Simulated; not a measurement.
# RbHgF3, PBE: a self-consistent calculation at fixed positions

Program: an electronic-structure code (development build), plane waves with its own PAW datasets. The cell is strained, with displaced atoms. It was generated, and needn't be a real material.

## Input

Lengths are in Å, energies in eV and positions fractional. Keys for the starting density, mixing and convergence are left out.

```yaml
crystal:
  lattice:
    - [4.372152, 0.035835, 0.038233]
    - [0.035835, 4.457121, 0.035205]
    - [0.038233, 0.035205, 4.502578]
  atoms:
    - { symbol: Rb, position: [0.99306, 0.005969, 0.023146] }
    - { symbol: Hg, position: [0.489908, 0.504519, 0.504693] }
    - { symbol: F, position: [0.004361, 0.490387, 0.497703] }
    - { symbol: F, position: [0.487374, 0.997112, 0.505298] }
    - { symbol: F, position: [0.524157, 0.500511, 0.997521] }
kpoints:
  mp_grid: { grid: [4, 4, 4], shift: [0.5, 0.5, 0.5] }
magnetization:
  spin_polarized: false
scf:
  occupations: { method: fermi_dirac }
  lower_state_search: "off"
hamiltonian:
  pseudopotentials: { kind: paw }
  xc: pbe
basis:
  ecutwfc: 420
```

## Result

- Free energy: -19507.0911 eV per cell, -3901.4182 eV per atom (its zero depends on the PAW datasets)
- Energy extrapolated to zero smearing: -19507.0911 eV per cell
- Valence electrons: 50
- k-points at the start of the run: 32
- Spin: not polarised

Electrons near each atom are the smooth valence density's integral over a sphere (radii in Å: Rb 1.40, Hg 1.40, F 0.96). The spheres may overlap, only waves up to 11 Å⁻¹ are summed, and the values aren't ionic charges.

| Atom | Electrons |
|---|---|
| Rb 1 | 7.45 |
| Hg 2 | 18.56 |
| F 3 | 6.70 |
| F 4 | 6.69 |
| F 5 | 6.68 |

Long-wave Fourier components of the smooth valence density, as the integral over the cell of the density times exp(-iG·r), in electrons:

| h k l | d, Å | Re | Im |
|---|---|---|---|
| 0 0 1 | 4.502 | -16.2 | -0.20 |
| 0 1 0 | 4.456 | -16.1 | -0.03 |
| 1 0 0 | 4.371 | -15.9 | -0.44 |
| 0 1 1 | 3.192 | 11.8 | -1.13 |
| 1 0 1 | 3.163 | 11.8 | 1.10 |
| 1 1 0 | 3.146 | 11.7 | -1.14 |
| 0 1 -1 | 3.143 | 11.7 | 0.56 |
| 1 0 -1 | 3.110 | 11.5 | 3.81 |
| 1 -1 0 | 3.096 | 11.4 | 0.84 |
| 1 1 1 | 2.607 | 7.42 | -0.67 |
| 1 -1 1 | 2.552 | 7.35 | -1.77 |
| 1 1 -1 | 2.551 | 7.26 | -0.30 |
| 1 -1 -1 | 2.549 | 7.27 | -1.42 |
| 0 0 2 | 2.251 | 25.2 | -1.30 |

This state isn't known to be the ground state.
